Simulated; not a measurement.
# Se4Ga2Cd, PBE: a self-consistent calculation at fixed positions

Program: an electronic-structure code (development build), plane waves with its own PAW datasets. The cell is strained, with displaced atoms. It was generated, and needn't be a real material.

## Input

Lengths are in Å, energies in eV and positions fractional. Keys for the starting density, mixing and convergence are left out.

```yaml
crystal:
  lattice:
    - [0.072565, 5.816891, -0.004715]
    - [5.685046, 0.072565, 0.129957]
    - [2.757403, 2.949133, -5.513574]
  atoms:
    - { symbol: Se, position: [0.390748, 0.387619, 0.730911] }
    - { symbol: Se, position: [0.637373, 0.131797, 0.245122] }
    - { symbol: Se, position: [0.877561, 0.891974, 0.731738] }
    - { symbol: Se, position: [0.113564, 0.614069, 0.253603] }
    - { symbol: Ga, position: [0.754046, 0.263709, 0.498154] }
    - { symbol: Ga, position: [0.498313, 0.487821, 0.001262] }
    - { symbol: Cd, position: [0.004153, 0.01248, 0.99419] }
kpoints:
  mp_grid: { grid: [4, 4, 3], shift: [0.0, 0.5, 0.0] }
magnetization:
  spin_polarized: false
scf:
  occupations: { method: fermi_dirac }
  lower_state_search: "off"
hamiltonian:
  pseudopotentials: { kind: paw }
  xc: pbe
basis:
  ecutwfc: 420
```

## Result

- Free energy: -37700.3410 eV per cell, -5385.7630 eV per atom (its zero depends on the PAW datasets)
- Energy extrapolated to zero smearing: -37700.3410 eV per cell
- Valence electrons: 110
- k-points at the start of the run: 24
- Spin: not polarised

Electrons near each atom are the smooth valence density's integral over a sphere (radii in Å: Se 1.40, Ga 1.40, Cd 1.40). The spheres may overlap, only waves up to 11 Å⁻¹ are summed, and the values aren't ionic charges.

| Atom | Electrons |
|---|---|
| Se 1 | 15.13 |
| Se 2 | 15.16 |
| Se 3 | 15.05 |
| Se 4 | 15.11 |
| Ga 5 | 12.22 |
| Ga 6 | 11.98 |
| Cd 7 | 18.99 |

Long-wave Fourier components of the smooth valence density, as its integral over the cell times exp(-iG·r), in electrons:

| h k l | d, Å | Re | Im |
|---|---|---|---|
| 0 0 1 | 5.572 | 14.2 | 0.24 |
| 1 0 1 | 5.161 | 6.05 | -12.7 |
| 0 1 0 | 5.154 | 4.21 | -14.6 |
| 1 0 0 | 5.151 | 6.99 | 12.8 |
| 0 1 1 | 4.971 | 6.48 | 10.4 |
| 1 1 1 | 4.116 | 15.5 | 2.00 |
| 1 -1 0 | 4.013 | 15.4 | 0.83 |
| 1 1 0 | 3.360 | 36.6 | 44.5 |
| 1 -1 1 | 3.309 | 29.9 | 47.3 |
| 1 1 2 | 3.263 | 35.3 | -46.4 |
| 1 -1 -1 | 3.206 | 30.4 | -45.2 |
| 0 1 -1 | 3.174 | 6.64 | 5.25 |
| 1 0 2 | 3.134 | 5.04 | 8.97 |
| 1 0 -1 | 3.127 | 3.49 | -7.89 |

This state isn't known to be the ground state.
